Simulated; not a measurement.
# Au2S8Cu2, PBEsol: a self-consistent calculation at fixed positions

Program: an electronic-structure code (development build), plane waves with its own PAW datasets. The cell is a known structure type with other elements put in, then strained and with its atoms displaced. It was generated, and needn't be a real material.

## Input

Lengths are in Å, energies in eV and positions fractional. Keys for the starting density, mixing and convergence are left out.

```yaml
crystal:
  lattice:
    - [4.051494, 0.000374, -0.000139]
    - [0.000645, 6.981453, -0.0077]
    - [-0.441664, -0.008401, 7.549766]
  atoms:
    - { symbol: Au, position: [0.541493, 0.003799, 0.00547] }
    - { symbol: Au, position: [0.49791, 0.438753, 0.029964] }
    - { symbol: S, position: [0.107595, 0.24465, 0.65222] }
    - { symbol: S, position: [0.969619, 0.724585, 0.352464] }
    - { symbol: S, position: [0.349216, 0.004402, 0.702928] }
    - { symbol: S, position: [0.589429, 0.486587, 0.304288] }
    - { symbol: S, position: [0.560445, 0.986605, 0.332024] }
    - { symbol: S, position: [0.44614, 0.53463, 0.688947] }
    - { symbol: Cu, position: [0.901542, 0.254927, 0.314595] }
    - { symbol: Cu, position: [0.981276, 0.728323, 0.672161] }
    - { symbol: S, position: [0.091036, 0.252355, 0.058741] }
    - { symbol: S, position: [0.893769, 0.804354, 0.921976] }
kpoints:
  mp_grid: { grid: [5, 3, 3], shift: [0.0, 0.0, 0.5] }
magnetization:
  spin_polarized: false
scf:
  occupations: { method: fermi_dirac, width: 0.0662 }
  lower_state_search: "off"
hamiltonian:
  pseudopotentials: { kind: paw }
  xc: pbesol
basis:
  ecutwfc: 420
```

## Result

- Free energy: -46267.3266 eV per cell, -3855.6106 eV per atom (its zero depends on the PAW datasets)
- Energy extrapolated to zero smearing: -46267.3043 eV per cell
- Valence electrons: 124
- k-points at the start of the run: 23
- Spin: not polarised

Electrons near each atom are the smooth valence density's integral over a sphere (radii in Å: Au 1.40, S 1.32, Cu 1.40). The spheres may overlap, only waves up to 11 Å⁻¹ are summed, and the values aren't ionic charges.

| Atom | Electrons |
|---|---|
| Au 1 | 18.18 |
| Au 2 | 18.27 |
| S 3 | 5.40 |
| S 4 | 5.10 |
| S 5 | 5.54 |
| S 6 | 5.75 |
| S 7 | 5.15 |
| S 8 | 5.18 |
| Cu 9 | 19.07 |
| Cu 10 | 18.98 |
| S 11 | 5.72 |
| S 12 | 5.72 |

Long-wave Fourier components of the smooth valence density, as its integral over the cell times exp(-iG·r), in electrons:

| h k l | d, Å | Re | Im |
|---|---|---|---|
| 0 0 1 | 7.550 | 14.5 | -3.45 |
| 0 1 0 | 6.981 | -0.65 | -6.40 |
| 0 1 -1 | 5.131 | 33.0 | -10.8 |
| 0 1 1 | 5.120 | -25.1 | -5.73 |
| 1 0 0 | 4.045 | 1.55 | 12.6 |
| 0 0 2 | 3.775 | -0.72 | -6.27 |
| 1 0 -1 | 3.655 | -46.4 | -5.56 |
| 1 1 0 | 3.500 | -0.38 | 9.01 |
| 1 -1 0 | 3.500 | -3.05 | -5.92 |
| 0 2 0 | 3.491 | -7.43 | 5.73 |
| 1 0 1 | 3.482 | -18.8 | 4.85 |
| 0 1 -2 | 3.324 | -7.90 | -9.58 |
| 0 1 2 | 3.317 | 16.4 | 2.73 |
| 1 1 -1 | 3.240 | 17.1 | 19.0 |

This state isn't known to be the ground state.
